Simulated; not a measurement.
# Nb6Pb, PBE: a self-consistent calculation at fixed positions

Program: an electronic-structure code (development build), plane waves with its own PAW datasets. The cell is a crystal's, with a point defect. It was generated, and needn't be a real material.

## Input

Lengths are in Å, energies in eV and positions fractional. Keys for the starting density, mixing and convergence are left out.

```yaml
crystal:
  lattice:
    - [5.279225, -0.068167, 0.034149]
    - [-0.068167, 5.08148, -0.023636]
    - [0.034149, -0.023636, 5.139545]
  atoms:
    - { symbol: Nb, position: [0.250026, 0.999453, 0.498264] }
    - { symbol: Nb, position: [0.494877, 0.752697, 0.99748] }
    - { symbol: Nb, position: [0.749066, 0.016279, 0.501951] }
    - { symbol: Nb, position: [0.508936, 0.243931, 0.002082] }
    - { symbol: Nb, position: [0.001357, 0.503135, 0.748032] }
    - { symbol: Nb, position: [0.989765, 0.494602, 0.238509] }
    - { symbol: Pb, position: [0.501358, 0.503375, 0.497425] }
kpoints:
  mp_grid: { grid: [4, 4, 4], shift: [0.5, 0.0, 0.5] }
magnetization:
  spin_polarized: false
scf:
  occupations: { method: fermi_dirac }
  lower_state_search: "off"
hamiltonian:
  pseudopotentials: { kind: paw }
  xc: pbe
basis:
  ecutwfc: 420
```

## Result

- Free energy: -39215.9212 eV per cell, -5602.2745 eV per atom (its zero depends on the PAW datasets)
- Energy extrapolated to zero smearing: -39215.7636 eV per cell
- Valence electrons: 92
- k-points at the start of the run: 32
- Spin: not polarised

Electrons near each atom are the smooth valence density's integral over a sphere (radii in Å: Nb 1.40, Pb 1.40). The spheres may overlap, only waves up to 11 Å⁻¹ are summed, and the values aren't ionic charges.

| Atom | Electrons |
|---|---|
| Nb 1 | 11.47 |
| Nb 2 | 11.56 |
| Nb 3 | 11.50 |
| Nb 4 | 11.57 |
| Nb 5 | 11.51 |
| Nb 6 | 11.50 |
| Pb 7 | 12.59 |

Long-wave Fourier components of the smooth valence density, as its integral over the cell times exp(-iG·r), in electrons:

| h k l | d, Å | Re | Im |
|---|---|---|---|
| 1 0 0 | 5.277 | -11.1 | 0.93 |
| 0 0 1 | 5.139 | -10.3 | -0.11 |
| 0 1 0 | 5.080 | -10.4 | -0.92 |
| 1 -1 0 | 3.709 | -9.74 | -0.26 |
| 1 0 1 | 3.706 | -6.57 | 0.33 |
| 1 0 -1 | 3.658 | -7.34 | -0.01 |
| 0 1 -1 | 3.629 | -6.74 | 0.48 |
| 1 1 0 | 3.613 | -6.27 | -0.88 |
| 0 1 1 | 3.597 | -8.00 | 0.73 |
| 1 -1 1 | 3.030 | -8.52 | -0.20 |
| 1 -1 -1 | 2.985 | -7.38 | 0.10 |
| 1 1 1 | 2.959 | -8.85 | 0.04 |
| 1 1 -1 | 2.952 | -7.20 | 0.36 |
| 2 0 0 | 2.639 | 18.1 | 0.20 |

This state isn't known to be the ground state.
